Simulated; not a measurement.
# C2NSH7, r2SCAN: a self-consistent calculation at fixed positions

Program: an electronic-structure code (development build), plane waves with its own PAW datasets. The system is an isolated atom, molecule or cluster in a periodic box.

## Input

Lengths are in Å, energies in eV and positions fractional. Keys for the starting density, mixing and convergence are left out.

```yaml
crystal:
  lattice:
    - [12.936737, 0.0, 0.0]
    - [0.0, 12.534466, 0.0]
    - [0.0, 0.0, 12.784869]
  atoms:
    - { symbol: C, position: [0.556368557, 0.436183213, 0.449666702] }
    - { symbol: "N", position: [0.520607442, 0.540414761, 0.483219627] }
    - { symbol: C, position: [0.534137559, 0.545793869, 0.597391952] }
    - { symbol: S, position: [0.384814033, 0.548226793, 0.458264571] }
    - { symbol: H, position: [0.637625701, 0.430551588, 0.465575623] }
    - { symbol: H, position: [0.514796118, 0.374004024, 0.489844472] }
    - { symbol: H, position: [0.543630736, 0.427942562, 0.366678838] }
    - { symbol: H, position: [0.493832501, 0.480417902, 0.633321162] }
    - { symbol: H, position: [0.50251487, 0.618442623, 0.628715887] }
    - { symbol: H, position: [0.61333719, 0.541279969, 0.616009884] }
    - { symbol: H, position: [0.362374299, 0.625995976, 0.529797084] }
kpoints:
  mp_grid: { grid: [1, 1, 1], shift: [0.0, 0.0, 0.0] }
magnetization:
  spin_polarized: false
scf:
  occupations: { method: fermi_dirac }
  lower_state_search: "off"
hamiltonian:
  pseudopotentials: { kind: paw }
  xc: r2scan
basis:
  ecutwfc: 500
```

## Result

- Free energy: -1905.7724 eV per cell, -173.2520 eV per atom (its zero depends on the PAW datasets)
- Energy extrapolated to zero smearing: -1905.7724 eV per cell
- Valence electrons: 26
- k-points at the start of the run: 1
- Spin: not polarised

Electrons near each atom are the smooth valence density's integral over a sphere (radii in Å: C 1.06, N 1.02, S 1.32, H 0.66). The spheres may overlap, only waves up to 11 Å⁻¹ are summed, and the values aren't ionic charges.

| Atom | Electrons |
|---|---|
| C 1 | 4.79 |
| N 2 | 5.35 |
| C 3 | 4.78 |
| S 4 | 5.64 |
| H 5 | 0.90 |
| H 6 | 0.91 |
| H 7 | 0.90 |
| H 8 | 0.91 |
| H 9 | 0.91 |
| H 10 | 0.93 |
| H 11 | 0.74 |

Long-wave Fourier components of the smooth valence density, as its integral over the cell times exp(-iG·r), in electrons:

| h k l | d, Å | Re | Im |
|---|---|---|---|
| 1 0 0 | 12.937 | -22.5 | -0.08 |
| 0 0 1 | 12.785 | -22.8 | 0.17 |
| 0 1 0 | 12.534 | -23.2 | 2.51 |
| 1 0 1 | 9.094 | 18.8 | -0.17 |
| 1 0 -1 | 9.094 | 20.5 | 0.79 |
| 1 1 0 | 9.002 | 22.0 | -2.01 |
| 1 -1 0 | 9.002 | 18.1 | 1.90 |
| 0 1 1 | 8.950 | 18.9 | -2.30 |
| 0 1 -1 | 8.950 | 21.9 | -1.95 |
| 1 1 1 | 7.361 | -17.1 | 1.20 |
| 1 1 -1 | 7.361 | -21.7 | 1.74 |
| 1 -1 1 | 7.361 | -16.3 | -0.60 |
| 1 -1 -1 | 7.361 | -15.2 | -2.97 |
| 2 0 0 | 6.468 | 14.3 | -1.49 |

This state isn't known to be the ground state.
